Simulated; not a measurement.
# Pr2Ag2, PBE: a self-consistent calculation at fixed positions

Program: an electronic-structure code (development build), plane waves with its own PAW datasets. The cell is strained, with displaced atoms. It was generated, and needn't be a real material.

## Input

Lengths are in Å, energies in eV and positions fractional. Keys for the starting density, mixing and convergence are left out.

```yaml
crystal:
  lattice:
    - [3.748365, -0.128338, -3.79885]
    - [-0.010145, 3.967084, 0.118192]
    - [3.851063, 0.108047, 3.901548]
  atoms:
    - { symbol: Pr, position: [0.001017, 0.49575, 0.493917], spin: 2.0 }
    - { symbol: Pr, position: [0.499179, 0.509566, 0.997462], spin: 2.0 }
    - { symbol: Ag, position: [0.00837, 0.992125, 0.001576] }
    - { symbol: Ag, position: [0.485273, 0.981912, 0.494219] }
kpoints:
  mp_grid: { grid: [4, 5, 4], shift: [0.5, 0.5, 0.0] }
magnetization:
  spin_polarized: true
scf:
  occupations: { method: fermi_dirac, width: 0.0261 }
hamiltonian:
  pseudopotentials: { kind: paw }
  xc: pbe
basis:
  ecutwfc: 420
```

## Result

- Free energy: -29050.8626 eV per cell, -7262.7156 eV per atom (its zero depends on the PAW datasets)
- Energy extrapolated to zero smearing: -29050.8434 eV per cell
- Valence electrons: 64
- k-points at the start of the run: 40
- Spin: collinear
- Total spin moment of the cell: about 5.3 μB

Electrons near each atom are the smooth valence density's integral over a sphere (radii in Å: Pr 1.40, Ag 1.40). The spheres may overlap, only waves up to 11 Å⁻¹ are summed, and the values aren't ionic charges. The spin moments are the program's own, from other spheres that don't overlap.

| Atom | Electrons | Spin moment, μB |
|---|---|---|
| Pr 1 | 10.39 | 2.37 |
| Pr 2 | 10.39 | 2.40 |
| Ag 3 | 18.03 | 0.04 |
| Ag 4 | 18.03 | 0.03 |

Long-wave Fourier components of the smooth valence density, as its integral over the cell times exp(-iG·r), in electrons:

| h k l | d, Å | Re | Im |
|---|---|---|---|
| 0 0 1 | 5.479 | 0.02 | -0.99 |
| 1 0 0 | 5.332 | 0.04 | -2.52 |
| 0 1 0 | 3.962 | 14.3 | 2.70 |
| 1 0 -1 | 3.844 | 14.4 | 0.62 |
| 1 0 1 | 3.799 | 14.3 | 0.57 |
| 0 1 1 | 3.271 | 0.14 | -0.79 |
| 1 -1 0 | 3.253 | -0.08 | -0.46 |
| 0 1 -1 | 3.153 | 0.04 | 0.15 |
| 1 1 0 | 3.111 | 0.26 | -3.14 |
| 1 -1 -1 | 2.846 | 34.6 | -1.93 |
| 1 -1 1 | 2.751 | 33.4 | -0.71 |
| 0 0 2 | 2.739 | 33.3 | 1.15 |
| 1 1 1 | 2.733 | 32.9 | 2.76 |
| 1 1 -1 | 2.679 | 32.4 | 1.61 |

This state isn't known to be the ground state. An open f shell has many self-consistent states, and a run often ends in a higher one.
